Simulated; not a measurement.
# Mo2F2Co2, PBE: a self-consistent calculation at fixed positions

Program: an electronic-structure code (development build), plane waves with its own PAW datasets. The cell is a known structure type with other elements put in, at an estimated volume. It was generated, and needn't be a real material.

## Input

Lengths are in Å, energies in eV and positions fractional. Keys for the starting density, mixing and convergence are left out.

```yaml
crystal:
  lattice:
    - [4.44118, 0.0, 0.0]
    - [0.0, 4.279227, 0.0]
    - [0.0, 0.0, 7.49051]
  atoms:
    - { symbol: Mo, position: [0.0, 0.0, 0.5498] }
    - { symbol: Mo, position: [0.5, 0.5, 0.4502] }
    - { symbol: F, position: [0.0, 0.0, 0.0127] }
    - { symbol: F, position: [0.5, 0.5, 0.9873] }
    - { symbol: Co, position: [0.0, 0.5, 0.2725] }
    - { symbol: Co, position: [0.5, 0.0, 0.7275] }
kpoints:
  mp_grid: { grid: [4, 4, 3], shift: [0.5, 0.0, 0.0] }
magnetization:
  spin_polarized: false
scf:
  occupations: { method: fermi_dirac, width: 0.0665 }
  lower_state_search: "off"
hamiltonian:
  pseudopotentials: { kind: paw }
  xc: pbe
basis:
  ecutwfc: 420
```

## Result

- Free energy: -21769.0647 eV per cell, -3628.1775 eV per atom (its zero depends on the PAW datasets)
- Energy extrapolated to zero smearing: -21768.9695 eV per cell
- Valence electrons: 76
- k-points at the start of the run: 12
- Spin: not polarised

Electrons near each atom are the smooth valence density's integral over a sphere (radii in Å: Mo 1.40, F 0.96, Co 1.39). The spheres may overlap, only waves up to 11 Å⁻¹ are summed, and the values aren't ionic charges.

| Atom | Electrons |
|---|---|
| Mo 1 | 12.16 |
| Mo 2 | 12.16 |
| F 3 | 6.50 |
| F 4 | 6.50 |
| Co 5 | 16.01 |
| Co 6 | 16.01 |

Long-wave Fourier components of the smooth valence density, as its integral over the cell times exp(-iG·r), in electrons:

| h k l | d, Å | Re | Im |
|---|---|---|---|
| 0 0 1 | 7.490 | -14.6 | 0.00 |
| 1 0 1 | 3.820 | 0.00 | -22.7 |
| 1 0 -1 | 3.820 | 0.00 | 22.7 |
| 0 0 2 | 3.745 | 1.08 | 0.00 |
| 0 1 1 | 3.716 | 0.00 | 31.6 |
| 0 1 -1 | 3.716 | 0.00 | -31.6 |
| 1 1 0 | 3.082 | 1.31 | 0.00 |
| 1 -1 0 | 3.082 | 1.31 | 0.00 |
| 1 0 2 | 2.863 | 0.00 | -2.69 |
| 1 0 -2 | 2.863 | 0.00 | 2.69 |
| 1 1 1 | 2.850 | 0.56 | 0.00 |
| 1 1 -1 | 2.850 | 0.56 | 0.00 |
| 1 -1 1 | 2.850 | 0.56 | 0.00 |
| 1 -1 -1 | 2.850 | 0.56 | 0.00 |

This state isn't known to be the ground state.
